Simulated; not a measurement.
# Ca2Mo2O8, BLYP +U: a self-consistent calculation at fixed positions

Program: an electronic-structure code (development build), plane waves with its own PAW datasets. The cell is strained, with displaced atoms. It was generated, and needn't be a real material.

## Input

Lengths are in Å, energies in eV and positions fractional. Keys for the starting density, mixing and convergence are left out.

```yaml
crystal:
  lattice:
    - [-0.061511, 5.3234, -0.014156]
    - [5.249481, -0.061511, -0.033012]
    - [2.630098, 2.646431, -6.071095]
  atoms:
    - { symbol: Ca, position: [0.859902, 0.61081, 0.763203] }
    - { symbol: Ca, position: [0.131114, 0.368865, 0.245531] }
    - { symbol: Mo, position: [0.369225, 0.114323, 0.761922], spin: 2.0 }
    - { symbol: Mo, position: [0.613705, 0.881008, 0.258519], spin: 2.0 }
    - { symbol: O, position: [0.209226, 0.349817, 0.587918] }
    - { symbol: O, position: [0.861868, 0.20719, 0.098927] }
    - { symbol: O, position: [0.710595, 0.067424, 0.577946] }
    - { symbol: O, position: [0.571182, 0.713029, 0.077921] }
    - { symbol: O, position: [0.780095, 0.631903, 0.415928] }
    - { symbol: O, position: [0.134235, 0.793437, 0.916278] }
    - { symbol: O, position: [0.304869, 0.937243, 0.41418] }
    - { symbol: O, position: [0.446736, 0.301934, 0.913753] }
kpoints:
  mp_grid: { grid: [4, 4, 3], shift: [0.0, 0.0, 0.5] }
magnetization:
  spin_polarized: true
scf:
  occupations: { method: fermi_dirac, width: 0.0292 }
  lower_state_search: "off"
hamiltonian:
  pseudopotentials: { kind: paw }
  xc: blyp
  hubbard:
    projectors: all-electron-ortho-atomic
    sites: [{ species: Mo, l: d, u_eff: 2.53 }]
basis:
  ecutwfc: 420
```

## Result

- Free energy: -18144.2154 eV per cell, -1512.0179 eV per atom (its zero depends on the PAW datasets)
- Energy extrapolated to zero smearing: -18144.2154 eV per cell
- Valence electrons: 96
- k-points at the start of the run: 26
- Spin: collinear, with every site's spin moment under 0.01 μB

Electrons near each atom are the smooth valence density's integral over a sphere (radii in Å: Ca 1.40, Mo 1.40, O 0.95). The spheres may overlap, only waves up to 11 Å⁻¹ are summed, and the values aren't ionic charges.

| Atom | Electrons |
|---|---|
| Ca 1 | 8.40 |
| Ca 2 | 8.40 |
| Mo 3 | 13.62 |
| Mo 4 | 13.90 |
| O 5 | 5.66 |
| O 6 | 5.72 |
| O 7 | 5.65 |
| O 8 | 5.68 |
| O 9 | 5.67 |
| O 10 | 5.75 |
| O 11 | 5.80 |
| O 12 | 5.71 |

Long-wave Fourier components of the smooth valence density, as its integral over the cell times exp(-iG·r), in electrons:

| h k l | d, Å | Re | Im |
|---|---|---|---|
| 0 0 1 | 6.047 | 0.93 | -0.38 |
| 1 0 1 | 4.881 | 8.45 | -0.23 |
| 1 0 0 | 4.862 | -8.86 | 0.47 |
| 0 1 1 | 4.836 | 6.21 | -0.56 |
| 0 1 0 | 4.793 | 7.62 | -0.89 |
| 1 -1 0 | 3.781 | -0.27 | -0.08 |
| 1 1 1 | 3.694 | -0.21 | 0.92 |
| 1 0 2 | 3.222 | 9.68 | -1.44 |
| 0 1 2 | 3.216 | -12.7 | 1.85 |
| 1 -1 -1 | 3.213 | -27.1 | -2.62 |
| 1 0 -1 | 3.205 | -9.47 | -0.75 |
| 1 -1 1 | 3.199 | 29.1 | -0.67 |
| 0 1 -1 | 3.178 | -10.5 | 1.13 |
| 1 1 2 | 3.170 | 26.9 | -0.20 |

This state isn't known to be the ground state.
